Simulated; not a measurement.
# Ag5O6Pb2F, PBE: a self-consistent calculation at fixed positions

Program: an electronic-structure code (development build), plane waves with its own PAW datasets. The cell is a crystal's, with a point defect. It was generated, and needn't be a real material.

## Input

Lengths are in Å, energies in eV and positions fractional. Keys for the starting density, mixing and convergence are left out.

```yaml
crystal:
  lattice:
    - [5.961469, 0.010444, -0.037453]
    - [-2.97169, 5.193787, 0.072026]
    - [-0.040471, 0.066505, 6.497431]
  atoms:
    - { symbol: Ag, position: [0.501795, 0.001051, 0.996901] }
    - { symbol: Ag, position: [0.991355, 0.496207, 0.997975] }
    - { symbol: Ag, position: [0.486313, 0.485688, 0.000342] }
    - { symbol: O, position: [0.368758, 0.999615, 0.682714] }
    - { symbol: O, position: [0.990495, 0.375674, 0.693024] }
    - { symbol: O, position: [0.62152, 0.621385, 0.690989] }
    - { symbol: O, position: [0.998484, 0.619106, 0.310625] }
    - { symbol: O, position: [0.618564, 0.991914, 0.316624] }
    - { symbol: O, position: [0.376926, 0.372935, 0.314468] }
    - { symbol: Ag, position: [0.007747, 0.003745, 0.243386] }
    - { symbol: Ag, position: [0.010898, 0.01024, 0.761521] }
    - { symbol: Pb, position: [0.671526, 0.327316, 0.499201] }
    - { symbol: Pb, position: [0.321245, 0.661114, 0.506348] }
    - { symbol: F, position: [0.435698, 0.234888, 0.761256] }
kpoints:
  mp_grid: { grid: [4, 4, 3], shift: [0.5, 0.5, 0.0] }
magnetization:
  spin_polarized: false
scf:
  occupations: { method: fermi_dirac }
  lower_state_search: "off"
hamiltonian:
  pseudopotentials: { kind: paw }
  xc: pbe
basis:
  ecutwfc: 420
```

## Result

- Free energy: -65960.8872 eV per cell, -4711.4919 eV per atom (its zero depends on the PAW datasets)
- Energy extrapolated to zero smearing: -65960.8562 eV per cell
- Valence electrons: 166
- k-points at the start of the run: 24
- Spin: not polarised

Electrons near each atom are the smooth valence density's integral over a sphere (radii in Å: Ag 1.40, O 0.95, Pb 1.40, F 0.96). The spheres may overlap, only waves up to 11 Å⁻¹ are summed, and the values aren't ionic charges.

| Atom | Electrons |
|---|---|
| Ag 1 | 18.08 |
| Ag 2 | 18.06 |
| Ag 3 | 18.16 |
| O 4 | 5.90 |
| O 5 | 5.62 |
| O 6 | 5.58 |
| O 7 | 5.60 |
| O 8 | 5.57 |
| O 9 | 5.58 |
| Ag 10 | 17.93 |
| Ag 11 | 18.02 |
| Pb 12 | 12.22 |
| Pb 13 | 12.13 |
| F 14 | 7.04 |

Long-wave Fourier components of the smooth valence density, as its integral over the cell times exp(-iG·r), in electrons:

| h k l | d, Å | Re | Im |
|---|---|---|---|
| 0 0 1 | 6.496 | 17.3 | 7.41 |
| 0 1 0 | 5.198 | 1.30 | -9.95 |
| 1 0 0 | 5.180 | -3.94 | -4.81 |
| 1 -1 0 | 5.163 | 1.77 | -7.06 |
| 0 1 1 | 4.100 | 3.89 | -1.76 |
| 1 -1 -1 | 4.084 | -6.04 | -2.01 |
| 1 0 -1 | 4.051 | -5.58 | 5.11 |
| 1 0 1 | 4.048 | -0.26 | -5.66 |
| 0 1 -1 | 4.019 | -8.60 | -2.20 |
| 1 -1 1 | 4.001 | 4.07 | 0.39 |
| 0 0 2 | 3.248 | 4.44 | 2.25 |
| 1 1 0 | 3.001 | 12.3 | 3.65 |
| 1 -2 0 | 2.991 | 21.0 | 2.77 |
| 2 -1 0 | 2.981 | 10.6 | -0.43 |

This state isn't known to be the ground state.
